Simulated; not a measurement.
# As2Na6, PBE: a self-consistent calculation at fixed positions

Program: an electronic-structure code (development build), plane waves with its own PAW datasets. The cell is a known structure type with other elements put in, then strained and with its atoms displaced. It was generated, and needn't be a real material.

## Input

Lengths are in Å, energies in eV and positions fractional. Keys for the starting density, mixing and convergence are left out.

```yaml
crystal:
  lattice:
    - [5.012231, -0.026871, -0.045756]
    - [-2.529387, 4.315244, 0.059228]
    - [-0.080892, 0.074204, 8.856656]
  atoms:
    - { symbol: As, position: [0.333769, 0.69414, 0.239489] }
    - { symbol: As, position: [0.643016, 0.335239, 0.751761] }
    - { symbol: Na, position: [0.042434, 0.060755, 0.245472] }
    - { symbol: Na, position: [0.996763, 0.025849, 0.758573] }
    - { symbol: Na, position: [0.356775, 0.725211, 0.573349] }
    - { symbol: Na, position: [0.695219, 0.324434, 0.103099] }
    - { symbol: Na, position: [0.304345, 0.627564, 0.911267] }
    - { symbol: Na, position: [0.691455, 0.305495, 0.423641] }
kpoints:
  mp_grid: { grid: [4, 4, 2], shift: [0.5, 0.0, 0.5] }
magnetization:
  spin_polarized: false
scf:
  occupations: { method: fermi_dirac, width: 0.0133 }
  lower_state_search: "off"
hamiltonian:
  pseudopotentials: { kind: paw }
  xc: pbe
basis:
  ecutwfc: 420
```

## Result

- Free energy: -18633.7425 eV per cell, -2329.2178 eV per atom (its zero depends on the PAW datasets)
- Energy extrapolated to zero smearing: -18633.7425 eV per cell
- Valence electrons: 84
- k-points at the start of the run: 16
- Spin: not polarised

Electrons near each atom are the smooth valence density's integral over a sphere (radii in Å: As 1.40, Na 1.40). The spheres may overlap, only waves up to 11 Å⁻¹ are summed, and the values aren't ionic charges.

| Atom | Electrons |
|---|---|
| As 1 | 14.03 |
| As 2 | 13.99 |
| Na 3 | 8.38 |
| Na 4 | 8.37 |
| Na 5 | 8.30 |
| Na 6 | 8.32 |
| Na 7 | 8.31 |
| Na 8 | 8.31 |

Long-wave Fourier components of the smooth valence density, as the integral over the cell of the density times exp(-iG·r), in electrons:

| h k l | d, Å | Re | Im |
|---|---|---|---|
| 0 0 1 | 8.855 | 0.65 | -0.74 |
| 0 0 2 | 4.427 | -25.8 | -1.31 |
| 1 -1 0 | 4.350 | -16.8 | 2.02 |
| 1 0 0 | 4.311 | -11.6 | -1.74 |
| 0 1 0 | 4.301 | -8.57 | -3.93 |
| 1 -1 -1 | 3.942 | -5.85 | -3.60 |
| 0 1 1 | 3.894 | 3.19 | -2.22 |
| 1 0 -1 | 3.887 | 10.5 | -0.09 |
| 1 -1 1 | 3.868 | 10.9 | 6.23 |
| 1 0 1 | 3.865 | -5.52 | -3.67 |
| 0 1 -1 | 3.844 | -9.96 | 0.95 |
| 1 -1 -2 | 3.141 | -9.99 | -0.83 |
| 0 1 2 | 3.111 | -7.23 | 2.12 |
| 1 0 -2 | 3.100 | -8.27 | -0.65 |

This state isn't known to be the ground state.
